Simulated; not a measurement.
# Tl2Ga2O2, a composed functional: a self-consistent calculation at fixed positions

Program: an electronic-structure code (development build), plane waves with its own PAW datasets. The cell is a known structure type with other elements put in, at an estimated volume. It was generated, and needn't be a real material.

## Input

Lengths are in Å, energies in eV and positions fractional. Keys for the starting density, mixing and convergence are left out.

```yaml
crystal:
  lattice:
    - [0.0, 3.300339, 0.0]
    - [5.865142, -1.650169, 0.0]
    - [1.627219, 0.0, -5.4934]
  atoms:
    - { symbol: Tl, position: [0.362, 0.724, 0.851] }
    - { symbol: Tl, position: [0.638, 0.276, 0.149] }
    - { symbol: Ga, position: [0.128, 0.256, 0.654] }
    - { symbol: Ga, position: [0.872, 0.744, 0.346] }
    - { symbol: O, position: [0.748, 0.496, 0.76] }
    - { symbol: O, position: [0.252, 0.504, 0.24] }
kpoints:
  mp_grid: { grid: [6, 3, 4], shift: [0.5, 0.0, 0.5] }
magnetization:
  spin_polarized: false
scf:
  occupations: { method: cold, width: 0.2717 }
  lower_state_search: "off"
hamiltonian:
  pseudopotentials: { kind: paw }
  xc: { exchange: r2scan, correlation: pbesol }
basis:
  ecutwfc: 500
```

## Result

- Free energy: -31673.2181 eV per cell, -5278.8697 eV per atom (its zero depends on the PAW datasets)
- Energy extrapolated to zero smearing: -31673.2209 eV per cell
- Valence electrons: 64
- k-points at the start of the run: 36
- Spin: not polarised

Electrons near each atom are the smooth valence density's integral over a sphere (radii in Å: Tl 1.40, Ga 1.40, O 0.95). The spheres may overlap, only waves up to 11 Å⁻¹ are summed, and the values aren't ionic charges.

| Atom | Electrons |
|---|---|
| Tl 1 | 11.41 |
| Tl 2 | 11.41 |
| Ga 3 | 11.70 |
| Ga 4 | 11.70 |
| O 5 | 5.69 |
| O 6 | 5.69 |

Long-wave Fourier components of the smooth valence density, as its integral over the cell times exp(-iG·r), in electrons:

| h k l | d, Å | Re | Im |
|---|---|---|---|
| 0 1 0 | 5.624 | -15.2 | 0.00 |
| 0 0 1 | 5.493 | 0.23 | 0.00 |
| 0 1 1 | 4.644 | 0.59 | 0.00 |
| 0 1 -1 | 3.468 | -5.24 | 0.00 |
| 1 0 0 | 3.167 | 3.25 | 0.00 |
| 1 -1 0 | 3.167 | 3.26 | 0.00 |
| 0 2 1 | 2.853 | 4.93 | 0.00 |
| 1 0 1 | 2.844 | -2.24 | 0.00 |
| 1 -1 -1 | 2.844 | -2.24 | 0.00 |
| 0 2 0 | 2.812 | -21.1 | 0.00 |
| 0 1 2 | 2.802 | -19.1 | 0.00 |
| 0 0 2 | 2.747 | -18.5 | 0.00 |
| 1 0 -1 | 2.653 | -20.5 | 0.00 |
| 1 -1 1 | 2.653 | -20.4 | 0.00 |

This state isn't known to be the ground state.
